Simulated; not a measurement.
# Se4Ag4Ga4, a composed functional: a self-consistent calculation at fixed positions

Program: an electronic-structure code (development build), plane waves with its own PAW datasets. The cell is a known structure type with other elements put in, then strained and with its atoms displaced. It was generated, and needn't be a real material.

## Input

Lengths are in Å, energies in eV and positions fractional. Keys for the starting density, mixing and convergence are left out.

```yaml
crystal:
  lattice:
    - [7.261535, 0.09022, -0.075901]
    - [0.055968, 4.276766, -0.044052]
    - [-0.088231, -0.082548, 8.20257]
  atoms:
    - { symbol: Se, position: [0.312142, 0.260361, 0.121191] }
    - { symbol: Se, position: [0.181502, 0.761005, 0.604245] }
    - { symbol: Se, position: [0.828572, 0.248112, 0.392934] }
    - { symbol: Se, position: [0.680177, 0.731451, 0.881283] }
    - { symbol: Ag, position: [0.666694, 0.202304, 0.074666] }
    - { symbol: Ag, position: [0.840532, 0.710618, 0.572593] }
    - { symbol: Ag, position: [0.17421, 0.252014, 0.416985] }
    - { symbol: Ag, position: [0.341262, 0.771195, 0.92808] }
    - { symbol: Ga, position: [0.501009, 0.282017, 0.69142] }
    - { symbol: Ga, position: [0.989832, 0.76525, 0.169599] }
    - { symbol: Ga, position: [0.987236, 0.258384, 0.819143] }
    - { symbol: Ga, position: [0.499396, 0.746851, 0.320182] }
kpoints:
  mp_grid: { grid: [3, 4, 3], shift: [0.0, 0.5, 0.5] }
magnetization:
  spin_polarized: false
scf:
  occupations: { method: fermi_dirac }
  lower_state_search: "off"
hamiltonian:
  pseudopotentials: { kind: paw }
  xc: { exchange: r2scan, correlation: pbe }
basis:
  ecutwfc: 500
```

## Result

- Free energy: -67482.6157 eV per cell, -5623.5513 eV per atom (its zero depends on the PAW datasets)
- Energy extrapolated to zero smearing: -67482.6070 eV per cell
- Valence electrons: 192
- k-points at the start of the run: 18
- Spin: not polarised

Electrons near each atom are the smooth valence density's integral over a sphere (radii in Å: Se 1.40, Ag 1.40, Ga 1.40). The spheres may overlap, only waves up to 11 Å⁻¹ are summed, and the values aren't ionic charges.

| Atom | Electrons |
|---|---|
| Se 1 | 15.13 |
| Se 2 | 15.14 |
| Se 3 | 15.19 |
| Se 4 | 15.18 |
| Ag 5 | 18.08 |
| Ag 6 | 18.16 |
| Ag 7 | 18.15 |
| Ag 8 | 18.08 |
| Ga 9 | 11.62 |
| Ga 10 | 11.59 |
| Ga 11 | 11.58 |
| Ga 12 | 11.59 |

Long-wave Fourier components of the smooth valence density, as its integral over the cell times exp(-iG·r), in electrons:

| h k l | d, Å | Re | Im |
|---|---|---|---|
| 0 0 1 | 8.200 | 0.12 | -0.96 |
| 1 0 0 | 7.258 | 0.42 | 0.67 |
| 1 0 -1 | 5.492 | -25.8 | 2.58 |
| 1 0 1 | 5.380 | -32.2 | 0.67 |
| 0 1 0 | 4.275 | -0.53 | 0.14 |
| 0 0 2 | 4.100 | 16.3 | 1.03 |
| 0 1 -1 | 3.822 | 29.7 | 5.98 |
| 0 1 1 | 3.760 | -14.5 | -5.17 |
| 1 1 0 | 3.725 | -2.03 | -3.32 |
| 1 -1 0 | 3.644 | -0.39 | -0.53 |
| 2 0 0 | 3.629 | -18.9 | 4.88 |
| 1 0 -2 | 3.602 | 6.67 | 2.24 |
| 1 0 2 | 3.538 | -0.76 | -2.49 |
| 1 1 -1 | 3.428 | 2.66 | 0.82 |

This state isn't known to be the ground state.
